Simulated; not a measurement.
# Ti2Cl2O2, B3LYP: a self-consistent calculation at fixed positions

Program: an electronic-structure code (development build), plane waves with its own PAW datasets. The cell matches entry 1538554 of the Crystallography Open Database, at 1.025 times its volume per atom.

## Input

Lengths are in Å, energies in eV and positions fractional. Keys for the starting density, mixing and convergence are left out.

```yaml
crystal:
  lattice:
    - [3.82171672, 0.0, 0.0]
    - [0.0, 3.40828563, 0.0]
    - [0.0, 0.0, 8.09719928]
  atoms:
    - { symbol: Ti, position: [0.0, 0.5, 0.122], spin: 1.0 }
    - { symbol: Ti, position: [0.5, 0.0, 0.878], spin: -1.0 }
    - { symbol: Cl, position: [0.0, 0.0, 0.32] }
    - { symbol: Cl, position: [0.5, 0.5, 0.68] }
    - { symbol: O, position: [0.0, 0.0, 0.935] }
    - { symbol: O, position: [0.5, 0.5, 0.065] }
kpoints:
  mp_grid: { grid: [5, 5, 3], shift: [0, 0, 0] }
magnetization:
  spin_polarized: true
scf:
  occupations: { method: fermi_dirac }
hamiltonian:
  pseudopotentials: { kind: paw }
  xc: b3lyp
basis:
  ecutwfc: 420
```

## Result

- Free energy: -8329.0163 eV per cell, -1388.1694 eV per atom (its zero depends on the PAW datasets)
- Energy extrapolated to zero smearing: -8329.0163 eV per cell
- Valence electrons: 50
- k-points at the start of the run: 18
- Spin: collinear
- Total spin moment of the cell: about 0.0 μB

Electrons near each atom are the smooth valence density's integral over a sphere (radii in Å: Ti 1.40, Cl 1.28, O 0.95). The spheres may overlap, only waves up to 11 Å⁻¹ are summed, and the values aren't ionic charges. The spin moments are the program's own, from other spheres that don't overlap.

| Atom | Electrons | Spin moment, μB |
|---|---|---|
| Ti 1 | 11.25 | 0.69 |
| Ti 2 | 11.25 | -0.69 |
| Cl 3 | 6.34 | 0.01 |
| Cl 4 | 6.34 | -0.01 |
| O 5 | 5.79 | 0.03 |
| O 6 | 5.79 | -0.03 |

Long-wave Fourier components of the smooth valence density, as its integral over the cell times exp(-iG·r), in electrons:

| h k l | d, Å | Re | Im |
|---|---|---|---|
| 0 0 1 | 8.097 | 20.9 | 0.00 |
| 0 0 2 | 4.049 | 1.60 | 0.00 |
| 1 0 1 | 3.456 | 0.00 | -14.7 |
| 1 0 -1 | 3.456 | 0.00 | 14.7 |
| 0 1 1 | 3.141 | 0.00 | 7.14 |
| 0 1 -1 | 3.141 | 0.00 | -7.14 |
| 1 0 2 | 2.779 | 0.00 | -2.60 |
| 1 0 -2 | 2.779 | 0.00 | 2.60 |
| 0 0 3 | 2.699 | -0.21 | 0.00 |
| 0 1 2 | 2.607 | 0.00 | 23.0 |
| 0 1 -2 | 2.607 | 0.00 | -23.0 |
| 1 1 0 | 2.544 | 0.77 | 0.00 |
| 1 -1 0 | 2.544 | 0.77 | 0.00 |
| 1 1 1 | 2.427 | -3.63 | 0.00 |

This state isn't known to be the ground state. A hybrid can settle in a wrong state on a partly filled d or f shell, so these values are doubtful.
